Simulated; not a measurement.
# TbBi, r2SCAN: a self-consistent calculation at fixed positions

Program: an electronic-structure code (development build), plane waves with its own PAW datasets. The cell is a known structure type with other elements put in, at an estimated volume. It was generated, and needn't be a real material.

## Input

Lengths are in Å, energies in eV and positions fractional. Keys for the starting density, mixing and convergence are left out.

```yaml
crystal:
  lattice:
    - [3.825052, 0.0, 0.0]
    - [0.0, 3.825052, 0.0]
    - [0.0, 0.0, 3.825052]
  atoms:
    - { symbol: Tb, position: [0.5, 0.5, 0.5] }
    - { symbol: Bi, position: [0.0, 0.0, 0.0] }
kpoints:
  mp_grid: { grid: [5, 5, 5], shift: [0.0, 0.0, 0.0] }
magnetization:
  spin_polarized: false
scf:
  occupations: { method: fermi_dirac }
  lower_state_search: standard
hamiltonian:
  pseudopotentials: { kind: paw }
  xc: r2scan
basis:
  ecutwfc: 500
```

## Result

- Free energy: -22364.0622 eV per cell, -11182.0311 eV per atom (its zero depends on the PAW datasets)
- Energy extrapolated to zero smearing: -22363.9905 eV per cell
- Valence electrons: 34
- k-points at the start of the run: 63 (the crystal's symmetry wasn't imposed)
- Spin: not polarised

Electrons near each atom are the smooth valence density's integral over a sphere (radii in Å: Tb 1.40, Bi 1.40). The spheres may overlap, only waves up to 11 Å⁻¹ are summed, and the values aren't ionic charges.

| Atom | Electrons |
|---|---|
| Tb 1 | 16.80 |
| Bi 2 | 13.08 |

Long-wave Fourier components of the smooth valence density, as its integral over the cell times exp(-iG·r), in electrons:

| h k l | d, Å | Re | Im |
|---|---|---|---|
| 0 0 1 | 3.825 | -3.59 | 0.00 |
| 0 1 0 | 3.825 | -3.59 | 0.00 |
| 1 0 0 | 3.825 | -3.59 | 0.00 |
| 0 1 1 | 2.705 | 17.7 | 0.00 |
| 0 1 -1 | 2.705 | 17.7 | 0.00 |
| 1 0 1 | 2.705 | 17.7 | 0.00 |
| 1 0 -1 | 2.705 | 17.7 | 0.00 |
| 1 1 0 | 2.705 | 17.7 | 0.00 |
| 1 -1 0 | 2.705 | 17.7 | 0.00 |
| 1 1 1 | 2.208 | -3.74 | 0.00 |
| 1 1 -1 | 2.208 | -3.72 | 0.00 |
| 1 -1 1 | 2.208 | -3.72 | 0.00 |
| 1 -1 -1 | 2.208 | -3.72 | 0.00 |
| 0 0 2 | 1.913 | 11.1 | 0.00 |

This state isn't known to be the ground state.
